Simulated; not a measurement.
# NbN, a composed functional: a self-consistent calculation at fixed positions

Program: an electronic-structure code (development build), plane waves with its own PAW datasets. The cell matches entry 1539262 of the Crystallography Open Database, at 1.038 times its volume per atom.

## Input

Lengths are in Å, energies in eV and positions fractional. Keys for the starting density, mixing and convergence are left out.

```yaml
crystal:
  lattice:
    - [2.97706377, 0.0, 0.0]
    - [-1.48853189, 2.57820811, 0.0]
    - [0.0, 0.0, 2.82517276]
  atoms:
    - { symbol: Nb, position: [0.3333, 0.6667, 0.5] }
    - { symbol: "N", position: [0.0, 0.0, 0.0] }
kpoints:
  mp_grid: { grid: [7, 7, 6], shift: [0.0, 0.0, 0.5] }
magnetization:
  spin_polarized: false
scf:
  occupations: { method: fermi_dirac, width: 0.0152 }
  lower_state_search: "off"
hamiltonian:
  pseudopotentials: { kind: paw }
  xc: { exchange: r2scan, correlation: pbesol }
basis:
  ecutwfc: 500
```

## Result

- Free energy: -4959.4523 eV per cell, -2479.7261 eV per atom (its zero depends on the PAW datasets)
- Energy extrapolated to zero smearing: -4959.4522 eV per cell
- Valence electrons: 18
- k-points at the start of the run: 48
- Spin: not polarised

Electrons near each atom are the smooth valence density's integral over a sphere (radii in Å: Nb 1.40, N 1.02). The spheres may overlap, only waves up to 11 Å⁻¹ are summed, and the values aren't ionic charges.

| Atom | Electrons |
|---|---|
| Nb 1 | 11.73 |
| N 2 | 5.08 |

Long-wave Fourier components of the smooth valence density, as its integral over the cell times exp(-iG·r), in electrons:

| h k l | d, Å | Re | Im |
|---|---|---|---|
| 0 0 1 | 2.825 | -3.11 | 0.00 |
| 1 -1 0 | 2.578 | 0.15 | 4.81 |
| 0 1 0 | 2.578 | 0.16 | 4.81 |
| 1 0 0 | 2.578 | 0.16 | -4.81 |
| 1 -1 1 | 1.904 | 3.61 | -2.85 |
| 1 -1 -1 | 1.904 | 3.61 | -2.85 |
| 0 1 1 | 1.904 | 3.61 | -2.85 |
| 0 1 -1 | 1.904 | 3.61 | -2.85 |
| 1 0 1 | 1.904 | 3.61 | 2.85 |
| 1 0 -1 | 1.904 | 3.61 | 2.85 |
| 1 -2 0 | 1.488 | 2.80 | 0.00 |
| 2 -1 0 | 1.488 | 2.80 | 0.00 |
| 1 1 0 | 1.488 | 2.80 | 0.00 |
| 0 0 2 | 1.413 | 2.38 | 0.00 |

This state isn't known to be the ground state.
